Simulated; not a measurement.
# Pr2Sn2P2, PBE: a self-consistent calculation at fixed positions

Program: an electronic-structure code (development build), plane waves with its own PAW datasets. The cell is a known structure type with other elements put in, then strained and with its atoms displaced. It was generated, and needn't be a real material.

## Input

Lengths are in Å, energies in eV and positions fractional. Keys for the starting density, mixing and convergence are left out.

```yaml
crystal:
  lattice:
    - [4.08205, -0.001108, 0.011714]
    - [-0.001108, 4.07899, 0.000971]
    - [0.024027, 0.001991, 8.397249]
  atoms:
    - { symbol: Pr, position: [0.243503, 0.232822, 0.668627] }
    - { symbol: Pr, position: [0.737971, 0.756042, 0.3412] }
    - { symbol: Sn, position: [0.258099, 0.258679, 0.06725] }
    - { symbol: Sn, position: [0.729739, 0.678087, 0.979458] }
    - { symbol: P, position: [0.209846, 0.22726, 0.341572] }
    - { symbol: P, position: [0.756107, 0.780603, 0.659749] }
kpoints:
  mp_grid: { grid: [5, 5, 2], shift: [0.0, 0.0, 0.0] }
magnetization:
  spin_polarized: false
scf:
  occupations: { method: fermi_dirac }
  lower_state_search: "off"
hamiltonian:
  pseudopotentials: { kind: paw }
  xc: pbe
basis:
  ecutwfc: 420
```

## Result

- Free energy: -27432.2748 eV per cell, -4572.0458 eV per atom (its zero depends on the PAW datasets)
- Energy extrapolated to zero smearing: -27431.8680 eV per cell
- Valence electrons: 64
- k-points at the start of the run: 26
- Spin: not polarised

Electrons near each atom are the smooth valence density's integral over a sphere (radii in Å: Pr 1.40, Sn 1.40, P 1.39). The spheres may overlap, only waves up to 11 Å⁻¹ are summed, and the values aren't ionic charges.

| Atom | Electrons |
|---|---|
| Pr 1 | 10.49 |
| Pr 2 | 10.55 |
| Sn 3 | 12.50 |
| Sn 4 | 12.36 |
| P 5 | 4.85 |
| P 6 | 4.67 |

Long-wave Fourier components of the smooth valence density, as its integral over the cell times exp(-iG·r), in electrons:

| h k l | d, Å | Re | Im |
|---|---|---|---|
| 0 0 1 | 8.397 | 7.84 | -3.24 |
| 0 0 2 | 4.199 | 6.78 | -4.61 |
| 1 0 0 | 4.082 | -1.20 | 0.04 |
| 0 1 0 | 4.079 | -2.78 | -0.96 |
| 1 0 1 | 3.679 | 0.96 | 0.58 |
| 0 1 1 | 3.670 | -2.65 | -0.30 |
| 0 1 -1 | 3.668 | -8.55 | -0.80 |
| 1 0 -1 | 3.663 | -4.75 | 0.00 |
| 1 0 2 | 2.935 | -15.7 | 2.73 |
| 0 1 2 | 2.926 | -18.4 | 1.24 |
| 0 1 -2 | 2.925 | 9.77 | 3.13 |
| 1 0 -2 | 2.918 | 12.8 | 3.04 |
| 1 -1 0 | 2.886 | 29.1 | -1.79 |
| 1 1 0 | 2.885 | -27.9 | -4.69 |

This state isn't known to be the ground state.
